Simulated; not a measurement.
# CdIn2F4Ge4Ca2Zn4, PBE: a self-consistent calculation at fixed positions

Program: an electronic-structure code (development build), plane waves with its own PAW datasets. The cell is a stack of two films. It was generated, and needn't be a real material.

## Input

Lengths are in Å, energies in eV and positions fractional. Keys for the starting density, mixing and convergence are left out.

```yaml
crystal:
  lattice:
    - [4.676763, 0.004453, -0.003692]
    - [2.343888, 5.809616, -0.001504]
    - [-0.009871, 0.00074, 12.505279]
  atoms:
    - { symbol: Cd, position: [0.044148, 0.462375, 0.29655] }
    - { symbol: In, position: [0.647382, 0.255865, 0.097829] }
    - { symbol: In, position: [0.305202, 0.858267, 0.189843] }
    - { symbol: F, position: [0.552495, 0.954474, 0.04811] }
    - { symbol: F, position: [0.211748, 0.553952, 0.138254] }
    - { symbol: F, position: [0.935712, 0.151309, 0.265721] }
    - { symbol: F, position: [0.657083, 0.768318, 0.348166] }
    - { symbol: Ge, position: [0.509679, 0.545095, 0.478537] }
    - { symbol: Ge, position: [0.399855, 0.805506, 0.760301] }
    - { symbol: Ge, position: [0.710854, 0.145877, 0.552429] }
    - { symbol: Ge, position: [0.591102, 0.404482, 0.817362] }
    - { symbol: Ca, position: [0.054855, 0.484812, 0.651597] }
    - { symbol: Ca, position: [0.908712, 0.738872, 0.93295] }
    - { symbol: Zn, position: [0.322114, 0.900614, 0.582975] }
    - { symbol: Zn, position: [0.224847, 0.176445, 0.864983] }
    - { symbol: Zn, position: [0.909884, 0.783871, 0.44428] }
    - { symbol: Zn, position: [0.75702, 0.045886, 0.729269] }
kpoints:
  mp_grid: { grid: [4, 3, 2], shift: [0.0, 0.5, 0.0] }
magnetization:
  spin_polarized: false
scf:
  occupations: { method: fermi_dirac }
  lower_state_search: "off"
hamiltonian:
  pseudopotentials: { kind: paw }
  xc: pbe
basis:
  ecutwfc: 420
```

## Result

- Free energy: -56773.0133 eV per cell, -3339.5890 eV per atom (its zero depends on the PAW datasets)
- Energy extrapolated to zero smearing: -56772.9227 eV per cell
- Valence electrons: 198
- k-points at the start of the run: 14
- Spin: not polarised

Electrons near each atom are the smooth valence density's integral over a sphere (radii in Å: Cd 1.40, In 1.40, F 0.96, Ge 1.40, Ca 1.40, Zn 1.40). The spheres may overlap, only waves up to 11 Å⁻¹ are summed, and the values aren't ionic charges.

| Atom | Electrons |
|---|---|
| Cd 1 | 18.69 |
| In 2 | 11.38 |
| In 3 | 11.41 |
| F 4 | 6.72 |
| F 5 | 6.70 |
| F 6 | 6.69 |
| F 7 | 6.80 |
| Ge 8 | 12.91 |
| Ge 9 | 13.14 |
| Ge 10 | 13.06 |
| Ge 11 | 13.01 |
| Ca 12 | 8.43 |
| Ca 13 | 8.39 |
| Zn 14 | 11.38 |
| Zn 15 | 11.13 |
| Zn 16 | 11.97 |
| Zn 17 | 11.50 |

Long-wave Fourier components of the smooth valence density, as its integral over the cell times exp(-iG·r), in electrons:

| h k l | d, Å | Re | Im |
|---|---|---|---|
| 0 0 1 | 12.505 | -16.1 | 5.24 |
| 0 0 2 | 6.253 | -17.7 | -0.28 |
| 0 1 0 | 5.807 | 0.88 | 8.19 |
| 0 1 1 | 5.267 | 11.3 | 3.89 |
| 0 1 -1 | 5.267 | -0.90 | -31.8 |
| 1 1 0 | 4.341 | 5.89 | 3.32 |
| 1 0 0 | 4.335 | -10.1 | 7.15 |
| 0 1 2 | 4.255 | 0.27 | -12.8 |
| 0 1 -2 | 4.255 | 11.4 | 26.7 |
| 0 0 3 | 4.168 | -22.7 | -1.80 |
| 1 1 -1 | 4.103 | -8.28 | -12.0 |
| 1 1 1 | 4.099 | -4.27 | 13.9 |
| 1 0 -1 | 4.098 | -1.96 | 13.4 |
| 1 0 1 | 4.094 | -9.45 | -33.3 |

This state isn't known to be the ground state.
